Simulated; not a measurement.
# Mg2Tb2, r2SCAN +U: a self-consistent calculation at fixed positions

Program: an electronic-structure code (development build), plane waves with its own PAW datasets. The cell is strained, with displaced atoms. It was generated, and needn't be a real material.

## Input

Lengths are in Å, energies in eV and positions fractional. Keys for the starting density, mixing and convergence are left out.

```yaml
crystal:
  lattice:
    - [7.437507, -0.093857, -0.052892]
    - [-0.046928, 3.888695, 0.043808]
    - [-0.026446, 0.043808, 3.734846]
  atoms:
    - { symbol: Mg, position: [0.966914, 0.990688, 0.022463] }
    - { symbol: Mg, position: [0.494653, 0.037132, 0.03342] }
    - { symbol: Tb, position: [0.228476, 0.429163, 0.496791] }
    - { symbol: Tb, position: [0.78924, 0.571417, 0.517547] }
kpoints:
  mp_grid: { grid: [3, 5, 5], shift: [0.5, 0.5, 0.5] }
magnetization:
  spin_polarized: false
scf:
  occupations: { method: methfessel_paxton, width: 0.0122 }
hamiltonian:
  pseudopotentials: { kind: paw }
  xc: r2scan
  hubbard:
    projectors: all-electron-ortho-atomic
    sites: [{ species: Tb, l: f, u_eff: 7.49 }]
basis:
  ecutwfc: 500
```

## Result

- Free energy: -23753.0722 eV per cell, -5938.2680 eV per atom (its zero depends on the PAW datasets)
- Energy extrapolated to zero smearing: -23753.0721 eV per cell
- Valence electrons: 58
- k-points at the start of the run: 38
- Spin: not polarised

Electrons near each atom are the smooth valence density's integral over a sphere (radii in Å: Mg 1.40, Tb 1.40). The spheres may overlap, only waves up to 11 Å⁻¹ are summed, and the values aren't ionic charges.

| Atom | Electrons |
|---|---|
| Mg 1 | 9.13 |
| Mg 2 | 8.88 |
| Tb 3 | 16.65 |
| Tb 4 | 16.73 |

Eigenvalues of the Hubbard occupation matrices (for one spin):

- Tb 3 4f: 0.00 0.00 0.00 1.00 1.00 1.00 1.00
- Tb 4 4f: 0.00 0.00 0.00 1.00 1.00 1.00 1.00

Long-wave Fourier components of the smooth valence density, as its integral over the cell times exp(-iG·r), in electrons:

| h k l | d, Å | Re | Im |
|---|---|---|---|
| 1 0 0 | 7.435 | 6.34 | 1.27 |
| 0 1 0 | 3.887 | -8.86 | -1.30 |
| 0 0 1 | 3.734 | -11.0 | -1.54 |
| 2 0 0 | 3.718 | -9.48 | 6.45 |
| 1 -1 0 | 3.480 | 6.63 | -1.24 |
| 1 1 0 | 3.411 | -15.0 | 4.33 |
| 1 0 -1 | 3.355 | -3.33 | 0.79 |
| 1 0 1 | 3.318 | -6.10 | 2.42 |
| 0 1 1 | 2.724 | 31.1 | -4.26 |
| 2 -1 0 | 2.720 | 33.6 | 2.09 |
| 0 1 -1 | 2.663 | 32.4 | 2.05 |
| 2 1 0 | 2.655 | 26.3 | 0.36 |
| 2 0 -1 | 2.653 | 31.6 | 4.07 |
| 2 0 1 | 2.616 | 31.0 | -1.99 |

This state isn't known to be the ground state.
